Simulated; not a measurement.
# SeRb2Cl6, PBE: a self-consistent calculation at fixed positions

Program: an electronic-structure code (development build), plane waves with its own PAW datasets. The cell is strained, with displaced atoms. It was generated, and needn't be a real material.

## Input

Lengths are in Å, energies in eV and positions fractional. Keys for the starting density, mixing and convergence are left out.

```yaml
crystal:
  lattice:
    - [0.14244, 5.005022, 4.991205]
    - [5.279009, -0.00035, 5.133996]
    - [5.295809, 5.164612, -0.01715]
  atoms:
    - { symbol: Se, position: [0.998881, 0.97248, 0.005199] }
    - { symbol: Rb, position: [0.267343, 0.257637, 0.248823] }
    - { symbol: Rb, position: [0.782562, 0.760506, 0.709742] }
    - { symbol: Cl, position: [0.780573, 0.237733, 0.185097] }
    - { symbol: Cl, position: [0.245089, 0.721502, 0.257538] }
    - { symbol: Cl, position: [0.222318, 0.767052, 0.793672] }
    - { symbol: Cl, position: [0.79905, 0.229022, 0.762874] }
    - { symbol: Cl, position: [0.294772, 0.234639, 0.747836] }
    - { symbol: Cl, position: [0.741378, 0.788489, 0.222064] }
kpoints:
  mp_grid: { grid: [3, 3, 3], shift: [0.0, 0.5, 0.5] }
magnetization:
  spin_polarized: false
scf:
  occupations: { method: fermi_dirac, width: 0.0108 }
  lower_state_search: "off"
hamiltonian:
  pseudopotentials: { kind: paw }
  xc: pbe
basis:
  ecutwfc: 420
```

## Result

- Free energy: -18490.1101 eV per cell, -2054.4567 eV per atom (its zero depends on the PAW datasets)
- Energy extrapolated to zero smearing: -18490.1101 eV per cell
- Valence electrons: 76
- k-points at the start of the run: 14
- Spin: not polarised

Electrons near each atom are the smooth valence density's integral over a sphere (radii in Å: Se 1.40, Rb 1.40, Cl 1.28). The spheres may overlap, only waves up to 11 Å⁻¹ are summed, and the values aren't ionic charges.

| Atom | Electrons |
|---|---|
| Se 1 | 15.11 |
| Rb 2 | 7.44 |
| Rb 3 | 7.44 |
| Cl 4 | 6.23 |
| Cl 5 | 6.17 |
| Cl 6 | 6.29 |
| Cl 7 | 6.22 |
| Cl 8 | 6.13 |
| Cl 9 | 6.21 |

Long-wave Fourier components of the smooth valence density, as the integral over the cell of the density times exp(-iG·r), in electrons:

| h k l | d, Å | Re | Im |
|---|---|---|---|
| 0 0 1 | 5.990 | 17.4 | -0.31 |
| 0 1 0 | 5.964 | 16.7 | 1.99 |
| 1 1 1 | 5.958 | 19.2 | 1.70 |
| 1 0 0 | 5.744 | 16.6 | -0.28 |
| 0 1 1 | 5.213 | 12.5 | 1.68 |
| 1 0 1 | 5.081 | 11.4 | 2.60 |
| 1 1 0 | 5.068 | 11.4 | 7.20 |
| 1 1 2 | 3.697 | 14.8 | 1.97 |
| 1 2 1 | 3.680 | 12.9 | 4.43 |
| 0 1 -1 | 3.647 | 13.0 | -0.71 |
| 1 0 -1 | 3.589 | 13.8 | -0.62 |
| 1 -1 0 | 3.583 | 13.1 | -0.88 |
| 2 1 1 | 3.532 | 13.7 | 2.87 |
| 1 2 2 | 3.168 | 6.05 | 2.68 |

This state isn't known to be the ground state.
